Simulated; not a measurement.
# Re4P2S8Au2, PBE: a self-consistent calculation at fixed positions

Program: an electronic-structure code (development build), plane waves with its own PAW datasets. The cell is a known structure type with other elements put in, then strained and with its atoms displaced. It was generated, and needn't be a real material.

## Input

Lengths are in Å, energies in eV and positions fractional. Keys for the starting density, mixing and convergence are left out.

```yaml
crystal:
  lattice:
    - [5.857901, 0.000457, 0.001787]
    - [0.000473, 6.063388, -0.001381]
    - [-0.396615, -0.001966, 8.478932]
  atoms:
    - { symbol: Re, position: [0.433628, 0.235695, 0.819744] }
    - { symbol: Re, position: [0.547492, 0.74568, 0.157242] }
    - { symbol: P, position: [0.263058, 0.242374, 0.278816] }
    - { symbol: P, position: [0.74518, 0.754149, 0.720265] }
    - { symbol: S, position: [0.304785, 0.236532, 0.492699] }
    - { symbol: S, position: [0.695811, 0.760725, 0.514446] }
    - { symbol: S, position: [0.916088, 0.018529, 0.772135] }
    - { symbol: S, position: [0.103771, 0.507922, 0.253166] }
    - { symbol: S, position: [0.083683, 0.99553, 0.228557] }
    - { symbol: S, position: [0.900954, 0.498565, 0.781792] }
    - { symbol: Au, position: [0.022219, 0.512675, 0.988729] }
    - { symbol: Au, position: [0.011832, 0.006913, 0.997355] }
    - { symbol: Re, position: [0.795085, 0.245997, 0.452752] }
    - { symbol: Re, position: [0.207099, 0.74613, 0.546067] }
    - { symbol: S, position: [0.53545, 0.263368, 0.162505] }
    - { symbol: S, position: [0.469473, 0.753092, 0.835887] }
kpoints:
  mp_grid: { grid: [3, 3, 2], shift: [0.5, 0.5, 0.0] }
magnetization:
  spin_polarized: false
scf:
  occupations: { method: fermi_dirac }
  lower_state_search: "off"
hamiltonian:
  pseudopotentials: { kind: paw }
  xc: pbe
basis:
  ecutwfc: 420
```

## Result

- Free energy: -78466.6856 eV per cell, -4904.1678 eV per atom (its zero depends on the PAW datasets)
- Energy extrapolated to zero smearing: -78466.2626 eV per cell
- Valence electrons: 156
- k-points at the start of the run: 10
- Spin: not polarised

Electrons near each atom are the smooth valence density's integral over a sphere (radii in Å: Re 1.40, P 1.39, S 1.32, Au 1.40). The spheres may overlap, only waves up to 11 Å⁻¹ are summed, and the values aren't ionic charges.

| Atom | Electrons |
|---|---|
| Re 1 | 13.03 |
| Re 2 | 13.03 |
| P 3 | 7.00 |
| P 4 | 7.04 |
| S 5 | 5.70 |
| S 6 | 5.78 |
| S 7 | 6.27 |
| S 8 | 5.83 |
| S 9 | 6.29 |
| S 10 | 6.76 |
| Au 11 | 18.54 |
| Au 12 | 18.71 |
| Re 13 | 13.03 |
| Re 14 | 13.04 |
| S 15 | 5.52 |
| S 16 | 5.54 |

Long-wave Fourier components of the smooth valence density, as its integral over the cell times exp(-iG·r), in electrons:

| h k l | d, Å | Re | Im |
|---|---|---|---|
| 0 0 1 | 8.479 | 18.2 | 2.60 |
| 0 1 0 | 6.063 | 1.53 | 0.45 |
| 1 0 0 | 5.852 | 19.1 | -4.89 |
| 0 1 -1 | 4.933 | 0.15 | 1.38 |
| 0 1 1 | 4.931 | -0.39 | 2.51 |
| 1 0 -1 | 4.924 | 15.6 | -3.76 |
| 1 0 1 | 4.715 | 13.2 | -1.70 |
| 0 0 2 | 4.239 | 19.8 | 2.35 |
| 1 1 0 | 4.211 | 2.26 | 0.66 |
| 1 -1 0 | 4.210 | -2.21 | 0.99 |
| 1 1 -1 | 3.823 | -2.29 | 2.51 |
| 1 -1 -1 | 3.822 | 2.34 | 1.35 |
| 1 -1 1 | 3.722 | 25.3 | 0.01 |
| 1 1 1 | 3.722 | -23.2 | -4.58 |

This state isn't known to be the ground state.
